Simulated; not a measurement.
# Fe2O4, PBE: a self-consistent calculation at fixed positions

Program: an electronic-structure code (development build), plane waves with its own PAW datasets. The cell is a known structure type with other elements put in, at an estimated volume. It was generated, and needn't be a real material.

## Input

Lengths are in Å, energies in eV and positions fractional. Keys for the starting density, mixing and convergence are left out.

```yaml
crystal:
  lattice:
    - [4.57878212, 0.0, 0.0]
    - [0.0, 4.57878212, 0.0]
    - [0.0, 0.0, 3.00987011]
  atoms:
    - { symbol: Fe, position: [0.0, 0.0, 0.0], spin: 4.0 }
    - { symbol: Fe, position: [0.5, 0.5, 0.5], spin: -4.0 }
    - { symbol: O, position: [0.304, 0.304, 0.0] }
    - { symbol: O, position: [0.696, 0.696, 0.0] }
    - { symbol: O, position: [0.804, 0.196, 0.5] }
    - { symbol: O, position: [0.196, 0.804, 0.5] }
kpoints:
  mp_grid: { grid: [4, 4, 6], shift: [0.0, 0.0, 0.0] }
magnetization:
  spin_polarized: true
scf:
  occupations: { method: fermi_dirac, width: 0.0439 }
hamiltonian:
  pseudopotentials: { kind: paw }
  xc: pbe
basis:
  ecutwfc: 420
```

## Result

- Free energy: -11227.3409 eV per cell, -1871.2235 eV per atom (its zero depends on the PAW datasets)
- Energy extrapolated to zero smearing: -11227.3296 eV per cell
- Valence electrons: 56
- k-points at the start of the run: 28
- Spin: collinear
- Total spin moment of the cell: about 0.0 μB

Electrons near each atom are the smooth valence density's integral over a sphere (radii in Å: Fe 1.40, O 0.95). The spheres may overlap, only waves up to 11 Å⁻¹ are summed, and the values aren't ionic charges. The spin moments are the program's own, from other spheres that don't overlap.

| Atom | Electrons | Spin moment, μB |
|---|---|---|
| Fe 1 | 16.20 | 2.24 |
| Fe 2 | 16.20 | -2.25 |
| O 3 | 5.58 | -0.06 |
| O 4 | 5.58 | -0.06 |
| O 5 | 5.58 | 0.06 |
| O 6 | 5.58 | 0.06 |

Long-wave Fourier components of the smooth valence density, as its integral over the cell times exp(-iG·r), in electrons:

| h k l | d, Å | Re | Im |
|---|---|---|---|
| 1 1 0 | 3.238 | 25.2 | 0.00 |
| 1 -1 0 | 3.238 | 25.2 | 0.00 |
| 0 1 1 | 2.515 | 14.9 | 0.00 |
| 0 1 -1 | 2.515 | 14.9 | 0.00 |
| 1 0 1 | 2.515 | 14.9 | 0.00 |
| 1 0 -1 | 2.515 | 14.9 | 0.00 |
| 0 2 0 | 2.289 | 7.94 | 0.00 |
| 2 0 0 | 2.289 | 7.94 | 0.00 |
| 1 1 1 | 2.204 | -12.0 | 0.00 |
| 1 1 -1 | 2.204 | -12.0 | 0.00 |
| 1 -1 1 | 2.204 | 12.0 | 0.00 |
| 1 -1 -1 | 2.204 | 12.0 | 0.00 |
| 1 2 0 | 2.048 | 7.30 | 0.00 |
| 1 -2 0 | 2.048 | -7.30 | 0.00 |

This state isn't known to be the ground state.
